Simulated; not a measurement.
# Se3Pd3Tl3, a composed functional: a self-consistent calculation at fixed positions

Program: an electronic-structure code (development build), plane waves with its own PAW datasets. The cell is a known structure type with other elements put in, then strained and with its atoms displaced. It was generated, and needn't be a real material.

## Input

Lengths are in Å, energies in eV and positions fractional. Keys for the starting density, mixing and convergence are left out.

```yaml
crystal:
  lattice:
    - [7.545247, -0.015205, -0.017792]
    - [-3.785791, 6.824471, 0.024754]
    - [-0.008778, 0.009035, 3.778756]
  atoms:
    - { symbol: Se, position: [0.594723, 0.021689, 0.478285] }
    - { symbol: Se, position: [0.401354, 0.42662, 0.449783] }
    - { symbol: Se, position: [0.959095, 0.569311, 0.458178] }
    - { symbol: Pd, position: [0.013213, 0.019573, 0.535359] }
    - { symbol: Tl, position: [0.248068, 0.995427, 0.021173] }
    - { symbol: Tl, position: [0.775263, 0.742538, 0.016314] }
    - { symbol: Tl, position: [0.95466, 0.241669, 0.000508] }
    - { symbol: Pd, position: [0.36884, 0.675289, 0.952562] }
    - { symbol: Pd, position: [0.681448, 0.339364, 0.029296] }
kpoints:
  mp_grid: { grid: [3, 3, 5], shift: [0.5, 0.0, 0.0] }
magnetization:
  spin_polarized: false
scf:
  occupations: { method: fermi_dirac }
  lower_state_search: "off"
hamiltonian:
  pseudopotentials: { kind: paw }
  xc: { exchange: { b88: 0.35, rpbe: 0.65 }, correlation: pbe }
basis:
  ecutwfc: 420
```

## Result

- Free energy: -71788.8352 eV per cell, -7976.5372 eV per atom (its zero depends on the PAW datasets)
- Energy extrapolated to zero smearing: -71788.7388 eV per cell
- Valence electrons: 141
- k-points at the start of the run: 23
- Spin: not polarised

Electrons near each atom are the smooth valence density's integral over a sphere (radii in Å: Se 1.40, Pd 1.40, Tl 1.40). The spheres may overlap, only waves up to 11 Å⁻¹ are summed, and the values aren't ionic charges.

| Atom | Electrons |
|---|---|
| Se 1 | 14.83 |
| Se 2 | 14.77 |
| Se 3 | 14.89 |
| Pd 4 | 17.38 |
| Tl 5 | 11.33 |
| Tl 6 | 11.35 |
| Tl 7 | 11.39 |
| Pd 8 | 16.99 |
| Pd 9 | 17.24 |

Long-wave Fourier components of the smooth valence density, as its integral over the cell times exp(-iG·r), in electrons:

| h k l | d, Å | Re | Im |
|---|---|---|---|
| 0 1 0 | 6.817 | -0.47 | -3.26 |
| 1 -1 0 | 6.613 | -0.01 | -0.80 |
| 1 0 0 | 6.591 | 1.11 | 7.89 |
| 1 -2 0 | 3.900 | 11.5 | 0.77 |
| 1 1 0 | 3.886 | 19.2 | -2.66 |
| 0 0 1 | 3.779 | 2.49 | -6.22 |
| 2 -1 0 | 3.773 | 19.9 | -21.9 |
| 0 2 0 | 3.408 | 17.5 | -5.78 |
| 0 1 1 | 3.312 | -12.5 | 9.38 |
| 2 -2 0 | 3.306 | 10.6 | 3.91 |
| 0 1 -1 | 3.298 | -3.29 | -2.05 |
| 2 0 0 | 3.295 | 12.9 | 13.0 |
| 1 -1 -1 | 3.290 | -2.29 | -3.08 |
| 1 0 -1 | 3.281 | -13.5 | 0.26 |

This state isn't known to be the ground state.
